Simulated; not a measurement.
# O6BiAgCs2, a composed functional: a self-consistent calculation at fixed positions

Program: an electronic-structure code (development build), plane waves with its own PAW datasets. The cell is a known structure type with other elements put in, then strained and with its atoms displaced. It was generated, and needn't be a real material.

## Input

Lengths are in Å, energies in eV and positions fractional. Keys for the starting density, mixing and convergence are left out.

```yaml
crystal:
  lattice:
    - [0.02021, 4.429182, 4.417209]
    - [4.404836, 0.021814, 4.415605]
    - [4.411786, 4.434528, 0.014863]
  atoms:
    - { symbol: O, position: [0.745411, 0.248273, 0.230004] }
    - { symbol: O, position: [0.246204, 0.777897, 0.218399] }
    - { symbol: O, position: [0.235789, 0.773444, 0.754709] }
    - { symbol: O, position: [0.789318, 0.239577, 0.744515] }
    - { symbol: O, position: [0.237064, 0.249195, 0.754579] }
    - { symbol: O, position: [0.767347, 0.757725, 0.246785] }
    - { symbol: Bi, position: [0.503307, 0.499625, 0.505868] }
    - { symbol: Ag, position: [0.99688, 0.992362, 0.007538] }
    - { symbol: Cs, position: [0.215119, 0.246643, 0.249501] }
    - { symbol: Cs, position: [0.721634, 0.77156, 0.755302] }
kpoints:
  mp_grid: { grid: [4, 4, 4], shift: [0.5, 0.0, 0.5] }
magnetization:
  spin_polarized: false
scf:
  occupations: { method: fermi_dirac, width: 0.0569 }
  lower_state_search: "off"
hamiltonian:
  pseudopotentials: { kind: paw }
  xc:
    exchange: { pbe: { weight: 1.0, kappa: 0.537, mu: 0.143 } }
    correlation: { pbe: { weight: 1.0, beta: 0.0359 } }
basis:
  ecutwfc: 420
```

## Result

- Free energy: -34403.2700 eV per cell, -3440.3270 eV per atom (its zero depends on the PAW datasets)
- Energy extrapolated to zero smearing: -34403.1798 eV per cell
- Valence electrons: 88
- k-points at the start of the run: 32
- Spin: not polarised

Electrons near each atom are the smooth valence density's integral over a sphere (radii in Å: O 0.95, Bi 1.40, Ag 1.40, Cs 1.40). The spheres may overlap, only waves up to 11 Å⁻¹ are summed, and the values aren't ionic charges.

| Atom | Electrons |
|---|---|
| O 1 | 5.43 |
| O 2 | 5.44 |
| O 3 | 5.45 |
| O 4 | 5.44 |
| O 5 | 5.42 |
| O 6 | 5.46 |
| Bi 7 | 12.60 |
| Ag 8 | 18.28 |
| Cs 9 | 6.72 |
| Cs 10 | 6.71 |

Long-wave Fourier components of the smooth valence density, as its integral over the cell times exp(-iG·r), in electrons:

| h k l | d, Å | Re | Im |
|---|---|---|---|
| 1 1 1 | 5.113 | 6.77 | 0.74 |
| 0 0 1 | 5.090 | 6.82 | -0.19 |
| 1 0 0 | 5.082 | 7.69 | 0.44 |
| 0 1 0 | 5.080 | 7.98 | 0.54 |
| 1 0 1 | 4.421 | 26.0 | -2.05 |
| 1 1 0 | 4.409 | 25.7 | -2.10 |
| 0 1 1 | 4.398 | 25.8 | 0.98 |
| 2 1 1 | 3.128 | 18.2 | 4.73 |
| 1 1 2 | 3.128 | 18.4 | -2.16 |
| 1 2 1 | 3.118 | 18.1 | 0.75 |
| 0 1 -1 | 3.116 | 18.3 | 1.89 |
| 1 0 -1 | 3.109 | 17.7 | 0.28 |
| 1 -1 0 | 3.108 | 18.2 | 0.48 |
| 2 1 2 | 2.672 | 5.36 | 1.15 |

This state isn't known to be the ground state.
